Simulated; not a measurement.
# CrAgCl6Cs2, r2SCAN: a self-consistent calculation at fixed positions

Program: an electronic-structure code (development build), plane waves with its own PAW datasets. The cell is a known structure type with other elements put in, at an estimated volume. It was generated, and needn't be a real material.

## Input

Lengths are in Å, energies in eV and positions fractional. Keys for the starting density, mixing and convergence are left out.

```yaml
crystal:
  lattice:
    - [0.0, 7.32185661, 0.0]
    - [7.32185661, 0.0, 0.0]
    - [3.66092781, 3.66092781, -5.3564227]
  atoms:
    - { symbol: Cr, position: [0.0, 0.0, 0.0] }
    - { symbol: Ag, position: [0.5, 0.5, 0.0] }
    - { symbol: Cl, position: [0.288, 0.288, 0.424] }
    - { symbol: Cl, position: [0.712, 0.712, 0.576] }
    - { symbol: Cs, position: [0.75, 0.25, 0.5] }
    - { symbol: Cs, position: [0.25, 0.75, 0.5] }
    - { symbol: Cl, position: [0.218, 0.218, 0.0] }
    - { symbol: Cl, position: [0.218, 0.782, 0.0] }
    - { symbol: Cl, position: [0.782, 0.782, 0.0] }
    - { symbol: Cl, position: [0.782, 0.218, 0.0] }
kpoints:
  mp_grid: { grid: [3, 3, 4], shift: [0.5, 0.5, 0.0] }
magnetization:
  spin_polarized: false
scf:
  occupations: { method: methfessel_paxton, width: 0.1878 }
  lower_state_search: "off"
hamiltonian:
  pseudopotentials: { kind: paw }
  xc: r2scan
basis:
  ecutwfc: 500
```

## Result

- Free energy: -28872.6451 eV per cell, -2887.2645 eV per atom (its zero depends on the PAW datasets)
- Energy extrapolated to zero smearing: -28872.6277 eV per cell
- Valence electrons: 93
- k-points at the start of the run: 14
- Spin: not polarised

Electrons near each atom are the smooth valence density's integral over a sphere (radii in Å: Cr 1.40, Ag 1.40, Cl 1.28, Cs 1.40). The spheres may overlap, only waves up to 11 Å⁻¹ are summed, and the values aren't ionic charges.

| Atom | Electrons |
|---|---|
| Cr 1 | 13.31 |
| Ag 2 | 18.16 |
| Cl 3 | 6.29 |
| Cl 4 | 6.29 |
| Cs 5 | 6.67 |
| Cs 6 | 6.67 |
| Cl 7 | 6.27 |
| Cl 8 | 6.27 |
| Cl 9 | 6.27 |
| Cl 10 | 6.27 |

Long-wave Fourier components of the smooth valence density, as its integral over the cell times exp(-iG·r), in electrons:

| h k l | d, Å | Re | Im |
|---|---|---|---|
| 0 1 0 | 6.045 | -2.72 | 0.00 |
| 0 1 1 | 6.045 | -2.72 | 0.00 |
| 1 0 0 | 6.045 | -2.72 | 0.00 |
| 1 0 1 | 6.045 | -2.72 | 0.00 |
| 0 0 1 | 5.356 | 28.7 | 0.00 |
| 1 1 1 | 5.177 | 28.4 | 0.00 |
| 1 -1 0 | 5.177 | 28.4 | 0.00 |
| 1 1 0 | 3.723 | 25.9 | 0.00 |
| 1 1 2 | 3.723 | 25.9 | 0.00 |
| 1 -1 1 | 3.723 | 25.9 | 0.00 |
| 1 -1 -1 | 3.723 | 25.9 | 0.00 |
| 0 2 1 | 3.661 | 25.4 | 0.00 |
| 2 0 1 | 3.661 | 25.4 | 0.00 |
| 0 1 2 | 3.210 | 4.66 | 0.00 |

This state isn't known to be the ground state.
